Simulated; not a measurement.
# Os4Sm2, PBE: a self-consistent calculation at fixed positions

Program: an electronic-structure code (development build), plane waves with its own PAW datasets. The cell is a known structure type with other elements put in, then strained and with its atoms displaced. It was generated, and needn't be a real material.

## Input

Lengths are in Å, energies in eV and positions fractional. Keys for the starting density, mixing and convergence are left out.

```yaml
crystal:
  lattice:
    - [-0.008811, 3.789345, 3.806789]
    - [3.800467, -0.003691, 3.80167]
    - [3.798853, 3.782611, -0.002077]
  atoms:
    - { symbol: Os, position: [0.625659, 0.620946, 0.634187] }
    - { symbol: Os, position: [0.117556, 0.614865, 0.652604] }
    - { symbol: Os, position: [0.62421, 0.631218, 0.127497] }
    - { symbol: Os, position: [0.614437, 0.11587, 0.637851] }
    - { symbol: Sm, position: [0.994743, 0.975027, 0.018401] }
    - { symbol: Sm, position: [0.260386, 0.23707, 0.246769] }
kpoints:
  mp_grid: { grid: [4, 4, 4], shift: [0.5, 0.0, 0.5] }
magnetization:
  spin_polarized: false
scf:
  occupations: { method: gaussian, width: 0.0537 }
  lower_state_search: "off"
hamiltonian:
  pseudopotentials: { kind: paw }
  xc: pbe
basis:
  ecutwfc: 420
```

## Result

- Free energy: -62019.0207 eV per cell, -10336.5035 eV per atom (its zero depends on the PAW datasets)
- Energy extrapolated to zero smearing: -62018.9865 eV per cell
- Valence electrons: 96
- k-points at the start of the run: 32
- Spin: not polarised

Electrons near each atom are the smooth valence density's integral over a sphere (radii in Å: Os 1.40, Sm 1.40). The spheres may overlap, only waves up to 11 Å⁻¹ are summed, and the values aren't ionic charges.

| Atom | Electrons |
|---|---|
| Os 1 | 14.96 |
| Os 2 | 14.96 |
| Os 3 | 14.98 |
| Os 4 | 14.96 |
| Sm 5 | 13.87 |
| Sm 6 | 13.86 |

Long-wave Fourier components of the smooth valence density, as its integral over the cell times exp(-iG·r), in electrons:

| h k l | d, Å | Re | Im |
|---|---|---|---|
| 1 0 0 | 4.395 | -6.43 | 5.72 |
| 0 1 0 | 4.387 | -4.60 | 7.41 |
| 0 0 1 | 4.384 | -2.62 | 6.51 |
| 1 1 1 | 4.381 | -6.20 | -4.30 |
| 1 1 0 | 3.805 | -2.95 | 1.71 |
| 0 1 1 | 3.804 | -0.66 | -0.59 |
| 1 0 1 | 3.788 | 0.65 | -0.47 |
| 1 0 -1 | 2.693 | 15.2 | 0.16 |
| 1 -1 0 | 2.688 | 15.1 | -1.90 |
| 1 2 1 | 2.688 | 15.0 | 1.25 |
| 2 1 1 | 2.686 | 15.1 | 1.57 |
| 0 1 -1 | 2.683 | 14.7 | 4.16 |
| 1 1 2 | 2.680 | 15.0 | -0.77 |
| 1 -1 -1 | 2.296 | 15.1 | 16.4 |

This state isn't known to be the ground state.
